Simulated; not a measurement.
# Ni2AlLu2, PBE: a self-consistent calculation at fixed positions

Program: an electronic-structure code (development build), plane waves with its own PAW datasets. The cell is a known structure type with other elements put in, then strained and with its atoms displaced. It was generated, and needn't be a real material.

## Input

Lengths are in Å, energies in eV and positions fractional. Keys for the starting density, mixing and convergence are left out.

```yaml
crystal:
  lattice:
    - [-1.989955, 2.621756, 4.146555]
    - [4.010869, -0.058073, 0.052321]
    - [1.912026, 2.646741, -4.200111]
  atoms:
    - { symbol: Ni, position: [0.701981, 0.504169, 0.753332] }
    - { symbol: Ni, position: [0.246399, 0.516336, 0.264156] }
    - { symbol: Al, position: [0.042157, 0.035633, 0.996167] }
    - { symbol: Lu, position: [0.297865, 0.814941, 0.686634] }
    - { symbol: Lu, position: [0.715248, 0.202223, 0.294684] }
kpoints:
  mp_grid: { grid: [4, 5, 4], shift: [0.0, 0.0, 0.0] }
magnetization:
  spin_polarized: false
scf:
  occupations: { method: methfessel_paxton, width: 0.04 }
  lower_state_search: "off"
hamiltonian:
  pseudopotentials: { kind: paw }
  xc: pbe
basis:
  ecutwfc: 420
```

## Result

- Free energy: -41684.3390 eV per cell, -8336.8678 eV per atom (its zero depends on the PAW datasets)
- Energy extrapolated to zero smearing: -41684.3392 eV per cell
- Valence electrons: 89
- k-points at the start of the run: 42
- Spin: not polarised

Electrons near each atom are the smooth valence density's integral over a sphere (radii in Å: Ni 1.38, Al 1.40, Lu 1.40). The spheres may overlap, only waves up to 11 Å⁻¹ are summed, and the values aren't ionic charges.

| Atom | Electrons |
|---|---|
| Ni 1 | 17.76 |
| Ni 2 | 17.86 |
| Al 3 | 2.36 |
| Lu 4 | 22.97 |
| Lu 5 | 22.95 |

Long-wave Fourier components of the smooth valence density, as its integral over the cell times exp(-iG·r), in electrons:

| h k l | d, Å | Re | Im |
|---|---|---|---|
| 0 0 1 | 4.501 | -13.3 | -0.70 |
| 1 0 0 | 4.423 | -13.4 | -0.71 |
| 1 0 -1 | 4.198 | -1.67 | 9.61 |
| 0 1 0 | 3.654 | -15.4 | 0.95 |
| 1 -1 -1 | 3.582 | -18.1 | -8.70 |
| 1 -1 0 | 3.235 | -32.2 | 0.14 |
| 0 1 1 | 3.146 | -32.7 | -0.55 |
| 1 0 1 | 2.633 | 6.92 | -2.21 |
| 0 1 -1 | 2.604 | 24.0 | -2.76 |
| 1 1 0 | 2.528 | 29.5 | -2.04 |
| 2 -1 -1 | 2.523 | 31.4 | -0.20 |
| 1 -1 -2 | 2.507 | 24.7 | -2.93 |
| 1 0 -2 | 2.491 | 26.0 | -3.40 |
| 2 0 -1 | 2.451 | 17.1 | -5.40 |

This state isn't known to be the ground state.
